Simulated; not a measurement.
# Mg3N3BPb, a composed functional: a self-consistent calculation at fixed positions

Program: an electronic-structure code (development build), plane waves with its own PAW datasets. The cell is a crystal's, with a point defect. It was generated, and needn't be a real material.

## Input

Lengths are in Å, energies in eV and positions fractional. Keys for the starting density, mixing and convergence are left out.

```yaml
crystal:
  lattice:
    - [3.519025, -0.069335, -0.025414]
    - [-0.070238, 3.407843, -0.052906]
    - [-0.063266, -0.130011, 8.565888]
  atoms:
    - { symbol: Mg, position: [0.95374, 0.975503, 0.006151] }
    - { symbol: Mg, position: [0.475643, 0.500425, 0.281843] }
    - { symbol: Mg, position: [0.499519, 0.519517, 0.718086] }
    - { symbol: "N", position: [0.549684, 0.566641, 0.994839] }
    - { symbol: "N", position: [0.992265, 0.93076, 0.337808] }
    - { symbol: "N", position: [0.03961, 0.023002, 0.686251] }
    - { symbol: B, position: [0.986994, 0.975216, 0.514823] }
    - { symbol: Pb, position: [0.120623, 0.473513, 0.490261] }
kpoints:
  mp_grid: { grid: [5, 5, 2], shift: [0.5, 0.0, 0.0] }
magnetization:
  spin_polarized: false
scf:
  occupations: { method: fermi_dirac }
  lower_state_search: "off"
hamiltonian:
  pseudopotentials: { kind: paw }
  xc: { exchange: rpw86, correlation: pbe }
basis:
  ecutwfc: 420
```

## Result

- Free energy: -19102.4482 eV per cell, -2387.8060 eV per atom (its zero depends on the PAW datasets)
- Energy extrapolated to zero smearing: -19102.4127 eV per cell
- Valence electrons: 62
- k-points at the start of the run: 26
- Spin: not polarised

Electrons near each atom are the smooth valence density's integral over a sphere (radii in Å: Mg 1.40, N 1.02, B 1.15, Pb 1.40). The spheres may overlap, only waves up to 11 Å⁻¹ are summed, and the values aren't ionic charges.

| Atom | Electrons |
|---|---|
| Mg 1 | 9.05 |
| Mg 2 | 9.38 |
| Mg 3 | 9.19 |
| N 4 | 4.66 |
| N 5 | 5.08 |
| N 6 | 5.00 |
| B 7 | 5.00 |
| Pb 8 | 13.53 |

Long-wave Fourier components of the smooth valence density, as its integral over the cell times exp(-iG·r), in electrons:

| h k l | d, Å | Re | Im |
|---|---|---|---|
| 0 0 1 | 8.562 | -9.20 | -0.37 |
| 0 0 2 | 4.281 | 4.66 | 1.23 |
| 1 0 0 | 3.517 | 3.93 | -4.37 |
| 0 1 0 | 3.405 | -10.7 | 3.62 |
| 1 0 -1 | 3.271 | -4.03 | 9.74 |
| 1 0 1 | 3.235 | -4.65 | 8.71 |
| 0 1 -1 | 3.198 | 9.10 | 2.17 |
| 0 1 1 | 3.130 | 10.7 | 3.70 |
| 0 0 3 | 2.854 | 16.3 | -2.91 |
| 1 0 -2 | 2.738 | 17.8 | -0.40 |
| 0 1 -2 | 2.706 | 8.23 | 1.76 |
| 1 0 2 | 2.697 | 18.4 | 0.24 |
| 0 1 2 | 2.625 | 6.33 | -1.06 |
| 1 -1 0 | 2.497 | 25.2 | 6.34 |

This state isn't known to be the ground state.
